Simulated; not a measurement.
# Lu2Sb2Al, PBE: a self-consistent calculation at fixed positions

Program: an electronic-structure code (development build), plane waves with its own PAW datasets. The cell is a known structure type with other elements put in, at an estimated volume. It was generated, and needn't be a real material.

## Input

Lengths are in Å, energies in eV and positions fractional. Keys for the starting density, mixing and convergence are left out.

```yaml
crystal:
  lattice:
    - [0.0, 0.0, 4.413741]
    - [4.642095, -3.123044, 2.20687]
    - [4.642095, 3.123044, -2.20687]
  atoms:
    - { symbol: Lu, position: [0.5, 0.71113, 0.71113] }
    - { symbol: Lu, position: [0.5, 0.28887, 0.28887] }
    - { symbol: Sb, position: [0.7893, 0.7107, 0.2893] }
    - { symbol: Sb, position: [0.2107, 0.2893, 0.7107] }
    - { symbol: Al, position: [0.0, 0.0, 0.0] }
kpoints:
  mp_grid: { grid: [5, 4, 4], shift: [0.0, 0.5, 0.5] }
magnetization:
  spin_polarized: false
scf:
  occupations: { method: cold, width: 0.0161 }
  lower_state_search: "off"
hamiltonian:
  pseudopotentials: { kind: paw }
  xc: pbe
basis:
  ecutwfc: 420
```

## Result

- Free energy: -42972.9160 eV per cell, -8594.5832 eV per atom (its zero depends on the PAW datasets)
- Energy extrapolated to zero smearing: -42972.9160 eV per cell
- Valence electrons: 83
- k-points at the start of the run: 26
- Spin: not polarised

Electrons near each atom are the smooth valence density's integral over a sphere (radii in Å: Lu 1.40, Sb 1.40, Al 1.40). The spheres may overlap, only waves up to 11 Å⁻¹ are summed, and the values aren't ionic charges.

| Atom | Electrons |
|---|---|
| Lu 1 | 22.76 |
| Lu 2 | 22.76 |
| Sb 3 | 13.31 |
| Sb 4 | 13.31 |
| Al 5 | 1.95 |

Long-wave Fourier components of the smooth valence density, as its integral over the cell times exp(-iG·r), in electrons:

| h k l | d, Å | Re | Im |
|---|---|---|---|
| 0 0 1 | 5.182 | -14.6 | 0.00 |
| 0 1 0 | 5.182 | -14.6 | 0.00 |
| 0 1 1 | 4.642 | -11.8 | 0.00 |
| 1 0 -1 | 3.986 | -11.0 | 0.00 |
| 1 1 0 | 3.986 | -11.0 | 0.00 |
| 1 0 0 | 3.605 | -31.7 | 0.00 |
| 1 1 -1 | 3.605 | -31.7 | 0.00 |
| 0 1 -1 | 3.123 | 19.5 | 0.00 |
| 1 0 -2 | 2.847 | 33.7 | 0.00 |
| 1 1 1 | 2.847 | 33.7 | 0.00 |
| 1 2 0 | 2.847 | 33.7 | 0.00 |
| 1 -1 -1 | 2.847 | 33.7 | 0.00 |
| 0 1 2 | 2.773 | 18.0 | 0.00 |
| 0 2 1 | 2.773 | 18.0 | 0.00 |

This state isn't known to be the ground state.
